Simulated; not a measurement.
# F6AuO2, r2SCAN: a self-consistent calculation at fixed positions

Program: an electronic-structure code (development build), plane waves with its own PAW datasets. The cell is a slab in vacuum. It was generated, and needn't be a real material.

## Input

Lengths are in Å, energies in eV and positions fractional. Keys for the starting density, mixing and convergence are left out.

```yaml
crystal:
  lattice:
    - [4.951743, 0.0, 0.0]
    - [-0.727231, 4.932715, 0.0]
    - [0.0, 0.0, 21.5109311]
  atoms:
    - { symbol: F, position: [0.308462, 0.833714, 0.54654467] }
    - { symbol: F, position: [0.690304, 0.00141, 0.45273105] }
    - { symbol: Au, position: [0.005154, 0.914536, 0.49994533] }
    - { symbol: F, position: [0.229006, 0.250102, 0.47901852] }
    - { symbol: F, position: [0.776748, 0.582261, 0.52134426] }
    - { symbol: O, position: [0.465447, 0.412075, 0.60485207] }
    - { symbol: O, position: [0.541743, 0.418824, 0.39514794] }
    - { symbol: F, position: [0.082301, 0.734963, 0.42572896] }
    - { symbol: F, position: [0.917807, 0.099707, 0.57577363] }
kpoints:
  mp_grid: { grid: [4, 4, 1], shift: [0.5, 0.0, 0.0] }
magnetization:
  spin_polarized: false
scf:
  occupations: { method: cold, width: 0.0975 }
  lower_state_search: "off"
hamiltonian:
  pseudopotentials: { kind: paw }
  xc: r2scan
efield:
  axis: 3
  dipole_correction: true
basis:
  ecutwfc: 500
```

## Result

- Free energy: -19131.8153 eV per cell, -2125.7573 eV per atom (its zero depends on the PAW datasets)
- Energy extrapolated to zero smearing: -19131.7970 eV per cell
- Valence electrons: 73
- k-points at the start of the run: 8
- Spin: not polarised

Electrons near each atom are the smooth valence density's integral over a sphere (radii in Å: F 0.96, Au 1.40, O 0.95). The spheres may overlap, only waves up to 11 Å⁻¹ are summed, and the values aren't ionic charges.

| Atom | Electrons |
|---|---|
| F 1 | 6.63 |
| F 2 | 6.60 |
| Au 3 | 18.53 |
| F 4 | 6.60 |
| F 5 | 6.60 |
| O 6 | 4.97 |
| O 7 | 4.97 |
| F 8 | 6.64 |
| F 9 | 6.61 |

Long-wave Fourier components of the smooth valence density, as the integral over the cell of the density times exp(-iG·r), in electrons:

| h k l | d, Å | Re | Im |
|---|---|---|---|
| 0 0 1 | 21.511 | -67.7 | 0.04 |
| 0 0 2 | 10.755 | 53.6 | -0.04 |
| 0 0 3 | 7.170 | -35.4 | 0.00 |
| 0 0 4 | 5.378 | 18.4 | 0.09 |
| 0 1 0 | 4.933 | 12.7 | 7.33 |
| 1 0 0 | 4.899 | 13.4 | -0.30 |
| 0 1 1 | 4.808 | -11.7 | -6.87 |
| 0 1 -1 | 4.808 | -15.4 | -8.89 |
| 1 0 1 | 4.777 | -13.9 | 0.44 |
| 1 0 -1 | 4.777 | -14.7 | 0.30 |
| 0 1 2 | 4.484 | 12.7 | 7.61 |
| 0 1 -2 | 4.484 | 18.1 | 10.6 |
| 1 0 2 | 4.458 | 15.8 | -0.65 |
| 1 0 -2 | 4.458 | 17.0 | -0.43 |

This state isn't known to be the ground state.
